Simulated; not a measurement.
# K2P2Mn2, r2SCAN: a self-consistent calculation at fixed positions

Program: an electronic-structure code (development build), plane waves with its own PAW datasets. The cell is strained, with displaced atoms. It was generated, and needn't be a real material.

## Input

Lengths are in Å, energies in eV and positions fractional. Keys for the starting density, mixing and convergence are left out.

```yaml
crystal:
  lattice:
    - [4.144786, 0.036236, 0.032543]
    - [0.036236, 4.275254, -0.038336]
    - [0.058532, -0.068951, 7.58312]
  atoms:
    - { symbol: K, position: [0.926878, 0.586677, 0.658103] }
    - { symbol: K, position: [0.47306, 0.046953, 0.374309] }
    - { symbol: P, position: [0.027059, 0.561983, 0.190784] }
    - { symbol: P, position: [0.426992, 0.042668, 0.877722] }
    - { symbol: Mn, position: [0.950624, 0.015885, 0.995679] }
    - { symbol: Mn, position: [0.477612, 0.49547, 0.004437] }
kpoints:
  mp_grid: { grid: [4, 4, 3], shift: [0.0, 0.0, 0.5] }
magnetization:
  spin_polarized: false
scf:
  occupations: { method: cold, width: 0.0363 }
  lower_state_search: "off"
hamiltonian:
  pseudopotentials: { kind: paw }
  xc: r2scan
basis:
  ecutwfc: 500
```

## Result

- Free energy: -12410.7540 eV per cell, -2068.4590 eV per atom (its zero depends on the PAW datasets)
- Energy extrapolated to zero smearing: -12410.7548 eV per cell
- Valence electrons: 58
- k-points at the start of the run: 26
- Spin: not polarised

Electrons near each atom are the smooth valence density's integral over a sphere (radii in Å: K 1.40, P 1.39, Mn 1.40). The spheres may overlap, only waves up to 11 Å⁻¹ are summed, and the values aren't ionic charges.

| Atom | Electrons |
|---|---|
| K 1 | 7.88 |
| K 2 | 7.87 |
| P 3 | 4.48 |
| P 4 | 4.98 |
| Mn 5 | 14.63 |
| Mn 6 | 14.62 |

Long-wave Fourier components of the smooth valence density, as the integral over the cell of the density times exp(-iG·r), in electrons:

| h k l | d, Å | Re | Im |
|---|---|---|---|
| 0 0 1 | 7.582 | 23.0 | -0.07 |
| 0 1 0 | 4.274 | 0.70 | 0.23 |
| 1 0 0 | 4.144 | -0.74 | 1.90 |
| 0 0 2 | 3.791 | 18.8 | 1.50 |
| 0 1 -1 | 3.753 | 2.06 | 1.40 |
| 0 1 1 | 3.695 | -2.64 | -5.69 |
| 1 0 1 | 3.661 | -2.65 | 5.37 |
| 1 0 -1 | 3.612 | 2.61 | -4.93 |
| 1 1 0 | 3.002 | 7.08 | 5.70 |
| 1 -1 0 | 2.950 | 9.56 | -2.76 |
| 0 1 -2 | 2.862 | -1.85 | -14.7 |
| 1 0 2 | 2.819 | -0.19 | -8.85 |
| 0 1 2 | 2.811 | 7.05 | 8.98 |
| 1 1 -1 | 2.792 | 22.9 | 3.71 |

This state isn't known to be the ground state. Spin polarisation was switched off, and a magnetic state may lie much lower.
